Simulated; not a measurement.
# O3FOs2, B3LYP: a self-consistent calculation at fixed positions

Program: an electronic-structure code (development build), plane waves with its own PAW datasets. The cell is a crystal's, with a point defect. It was generated, and needn't be a real material.

## Input

Lengths are in Å, energies in eV and positions fractional. Keys for the starting density, mixing and convergence are left out.

```yaml
crystal:
  lattice:
    - [4.598778, -0.013193, -0.017465]
    - [-0.013193, 4.537744, -0.008097]
    - [-0.012352, -0.005727, 3.207875]
  atoms:
    - { symbol: O, position: [0.304236, 0.318567, 0.001756], spin: 0.0 }
    - { symbol: F, position: [0.182456, 0.814821, 0.462294], spin: 0.0 }
    - { symbol: O, position: [0.682365, 0.677184, 0.986001], spin: 0.0 }
    - { symbol: O, position: [0.798213, 0.176649, 0.494912], spin: 0.0 }
    - { symbol: Os, position: [0.995976, 0.997483, 0.007138], spin: 2.0 }
    - { symbol: Os, position: [0.520605, 0.49272, 0.51927], spin: -2.0 }
kpoints:
  mp_grid: { grid: [4, 4, 6], shift: [0, 0, 0] }
magnetization:
  spin_polarized: true
scf:
  occupations: { method: fermi_dirac, width: 0.0861 }
hamiltonian:
  pseudopotentials: { kind: paw }
  xc: b3lyp
total_charge: 1
basis:
  ecutwfc: 420
```

## Result

- Free energy: -25322.0537 eV per cell, -4220.3423 eV per atom (its zero depends on the PAW datasets)
- Energy extrapolated to zero smearing: -25322.0533 eV per cell
- Valence electrons: 56
- k-points at the start of the run: 52
- Spin: collinear
- Total spin moment of the cell: about 0.0 μB

Electrons near each atom are the smooth valence density's integral over a sphere (radii in Å: O 0.95, F 0.96, Os 1.40). The spheres may overlap, only waves up to 11 Å⁻¹ are summed, and the values aren't ionic charges. The spin moments are the program's own, from other spheres that don't overlap.

| Atom | Electrons | Spin moment, μB |
|---|---|---|
| O 1 | 5.72 | 0.00 |
| F 2 | 6.84 | 0.02 |
| O 3 | 5.81 | -0.05 |
| O 4 | 5.77 | 0.02 |
| Os 5 | 14.95 | 0.81 |
| Os 6 | 15.09 | -0.78 |

Long-wave Fourier components of the smooth valence density, as its integral over the cell times exp(-iG·r), in electrons:

| h k l | d, Å | Re | Im |
|---|---|---|---|
| 1 0 0 | 4.599 | 0.27 | 1.08 |
| 0 1 0 | 4.538 | 0.25 | 0.50 |
| 1 -1 0 | 3.239 | 21.0 | -2.22 |
| 1 1 0 | 3.221 | 22.6 | 0.10 |
| 0 0 1 | 3.208 | -0.66 | -0.39 |
| 1 0 -1 | 2.640 | 10.6 | 1.56 |
| 0 1 -1 | 2.624 | 7.49 | 1.52 |
| 1 0 1 | 2.622 | 7.61 | -2.28 |
| 0 1 1 | 2.615 | 8.77 | -2.35 |
| 2 0 0 | 2.299 | 1.71 | -3.15 |
| 1 -1 -1 | 2.283 | 13.1 | 0.64 |
| 1 1 -1 | 2.282 | -12.8 | 0.80 |
| 1 -1 1 | 2.276 | 11.9 | 3.80 |
| 0 2 0 | 2.269 | 3.09 | 1.12 |

This state isn't known to be the ground state.
